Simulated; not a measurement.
# Zr4Os4Sc3Pt3, a composed functional: a self-consistent calculation at fixed positions

Program: an electronic-structure code (development build), plane waves with its own PAW datasets. The cell is a stack of two films. It was generated, and needn't be a real material.

## Input

Lengths are in Å, energies in eV and positions fractional. Keys for the starting density, mixing and convergence are left out.

```yaml
crystal:
  lattice:
    - [4.616114, 0.012585, -0.047357]
    - [0.008899, 3.294196, -0.011227]
    - [-0.173474, -0.05816, 17.211356]
  atoms:
    - { symbol: Zr, position: [0.630201, 0.085366, 0.063669] }
    - { symbol: Zr, position: [0.102066, 0.113603, 0.19411] }
    - { symbol: Zr, position: [0.60462, 0.083742, 0.341818] }
    - { symbol: Zr, position: [0.104104, 0.104086, 0.472713] }
    - { symbol: Os, position: [0.112535, 0.517833, 0.075859] }
    - { symbol: Os, position: [0.606983, 0.582032, 0.213851] }
    - { symbol: Os, position: [0.140451, 0.615154, 0.344059] }
    - { symbol: Os, position: [0.607713, 0.62725, 0.468278] }
    - { symbol: Sc, position: [0.342015, 0.010687, 0.63466] }
    - { symbol: Sc, position: [0.877415, 0.065645, 0.776652] }
    - { symbol: Sc, position: [0.380575, 0.057818, 0.917222] }
    - { symbol: Pt, position: [0.873531, 0.519493, 0.651152] }
    - { symbol: Pt, position: [0.330474, 0.57006, 0.789827] }
    - { symbol: Pt, position: [0.893408, 0.512761, 0.928099] }
kpoints:
  mp_grid: { grid: [4, 6, 1], shift: [0.0, 0.5, 0.0] }
magnetization:
  spin_polarized: false
scf:
  occupations: { method: fermi_dirac, width: 0.0136 }
  lower_state_search: "off"
hamiltonian:
  pseudopotentials: { kind: paw }
  xc: { exchange: rpbe, correlation: pbe }
basis:
  ecutwfc: 420
```

## Result

- Free energy: -106391.5407 eV per cell, -7599.3958 eV per atom (its zero depends on the PAW datasets)
- Energy extrapolated to zero smearing: -106391.5373 eV per cell
- Valence electrons: 199
- k-points at the start of the run: 12
- Spin: not polarised

Electrons near each atom are the smooth valence density's integral over a sphere (radii in Å: Zr 1.40, Os 1.40, Sc 1.40, Pt 1.40). The spheres may overlap, only waves up to 11 Å⁻¹ are summed, and the values aren't ionic charges.

| Atom | Electrons |
|---|---|
| Zr 1 | 10.17 |
| Zr 2 | 10.37 |
| Zr 3 | 10.40 |
| Zr 4 | 10.19 |
| Os 5 | 14.99 |
| Os 6 | 14.83 |
| Os 7 | 14.88 |
| Os 8 | 14.81 |
| Sc 9 | 9.50 |
| Sc 10 | 9.69 |
| Sc 11 | 9.69 |
| Pt 12 | 16.98 |
| Pt 13 | 17.02 |
| Pt 14 | 16.99 |

Long-wave Fourier components of the smooth valence density, as its integral over the cell times exp(-iG·r), in electrons:

| h k l | d, Å | Re | Im |
|---|---|---|---|
| 0 0 1 | 17.208 | 4.24 | -2.72 |
| 0 0 2 | 8.604 | -7.05 | 7.07 |
| 0 0 3 | 5.736 | 2.45 | -9.23 |
| 1 0 0 | 4.615 | 8.70 | -1.29 |
| 1 0 -1 | 4.481 | 5.77 | -8.55 |
| 1 0 1 | 4.435 | 7.32 | 4.75 |
| 0 0 4 | 4.302 | -7.08 | 11.7 |
| 1 0 -2 | 4.102 | -1.84 | 12.3 |
| 1 0 2 | 4.033 | 8.82 | -0.66 |
| 1 0 -3 | 3.632 | 21.6 | 6.59 |
| 1 0 3 | 3.561 | 1.66 | 3.90 |
| 0 0 5 | 3.442 | -2.21 | -10.3 |
| 0 1 0 | 3.294 | -26.4 | 6.58 |
| 0 1 -1 | 3.239 | -6.52 | -5.81 |

This state isn't known to be the ground state.
